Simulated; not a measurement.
# F8Li4, a composed functional: a self-consistent calculation at fixed positions

Program: an electronic-structure code (development build), plane waves with its own PAW datasets. The cell is a known structure type with other elements put in, then strained and with its atoms displaced. It was generated, and needn't be a real material.

## Input

Lengths are in Å, energies in eV and positions fractional. Keys for the starting density, mixing and convergence are left out.

```yaml
crystal:
  lattice:
    - [4.817617, 0.132139, 0.066693]
    - [0.132139, 5.00784, -0.029974]
    - [0.068438, -0.030758, 5.12494]
  atoms:
    - { symbol: F, position: [0.210663, 0.184138, 0.631407] }
    - { symbol: F, position: [0.147956, 0.822423, 0.356477] }
    - { symbol: F, position: [0.797841, 0.77431, 0.644777] }
    - { symbol: F, position: [0.735548, 0.202313, 0.398222] }
    - { symbol: Li, position: [0.999625, 0.008071, 0.95093] }
    - { symbol: Li, position: [0.510278, 0.986228, 0.470509] }
    - { symbol: Li, position: [0.958616, 0.480039, 0.496903] }
    - { symbol: Li, position: [0.479609, 0.498474, 0.031403] }
    - { symbol: F, position: [0.310858, 0.296834, 0.275256] }
    - { symbol: F, position: [0.318813, 0.690372, 0.79277] }
    - { symbol: F, position: [0.704526, 0.725332, 0.271784] }
    - { symbol: F, position: [0.729556, 0.336432, 0.748029] }
kpoints:
  mp_grid: { grid: [4, 4, 4], shift: [0.5, 0.0, 0.0] }
magnetization:
  spin_polarized: false
scf:
  occupations: { method: fermi_dirac }
  lower_state_search: "off"
hamiltonian:
  pseudopotentials: { kind: paw }
  xc: { exchange: { rpbe: 0.23, b88: 0.77 }, correlation: lyp }
basis:
  ecutwfc: 420
```

## Result

- Free energy: -7304.7878 eV per cell, -608.7323 eV per atom (its zero depends on the PAW datasets)
- Energy extrapolated to zero smearing: -7304.4989 eV per cell
- Valence electrons: 68
- k-points at the start of the run: 32
- Spin: not polarised

Electrons near each atom are the smooth valence density's integral over a sphere (radii in Å: F 0.96, Li 1.40). The spheres may overlap, only waves up to 11 Å⁻¹ are summed, and the values aren't ionic charges.

| Atom | Electrons |
|---|---|
| F 1 | 6.54 |
| F 2 | 6.50 |
| F 3 | 6.54 |
| F 4 | 6.58 |
| Li 5 | 2.50 |
| Li 6 | 5.14 |
| Li 7 | 4.33 |
| Li 8 | 4.00 |
| F 9 | 6.57 |
| F 10 | 6.57 |
| F 11 | 6.57 |
| F 12 | 6.55 |

Long-wave Fourier components of the smooth valence density, as its integral over the cell times exp(-iG·r), in electrons:

| h k l | d, Å | Re | Im |
|---|---|---|---|
| 0 0 1 | 5.123 | -18.0 | 0.63 |
| 0 1 0 | 5.002 | -0.34 | 0.65 |
| 1 0 0 | 4.811 | -1.16 | 2.22 |
| 0 1 -1 | 3.603 | -5.54 | 5.43 |
| 1 1 0 | 3.565 | 2.73 | 0.11 |
| 1 0 1 | 3.557 | -4.81 | -1.67 |
| 0 1 1 | 3.556 | -5.21 | 0.44 |
| 1 0 -1 | 3.460 | -3.00 | -5.61 |
| 1 -1 0 | 3.377 | 5.97 | -4.46 |
| 1 1 1 | 2.942 | 14.4 | 4.80 |
| 1 1 -1 | 2.911 | 2.16 | -6.39 |
| 1 -1 1 | 2.857 | 1.58 | -0.23 |
| 1 -1 -1 | 2.784 | 5.31 | 8.85 |
| 0 0 2 | 2.562 | -13.8 | 6.16 |

This state isn't known to be the ground state.
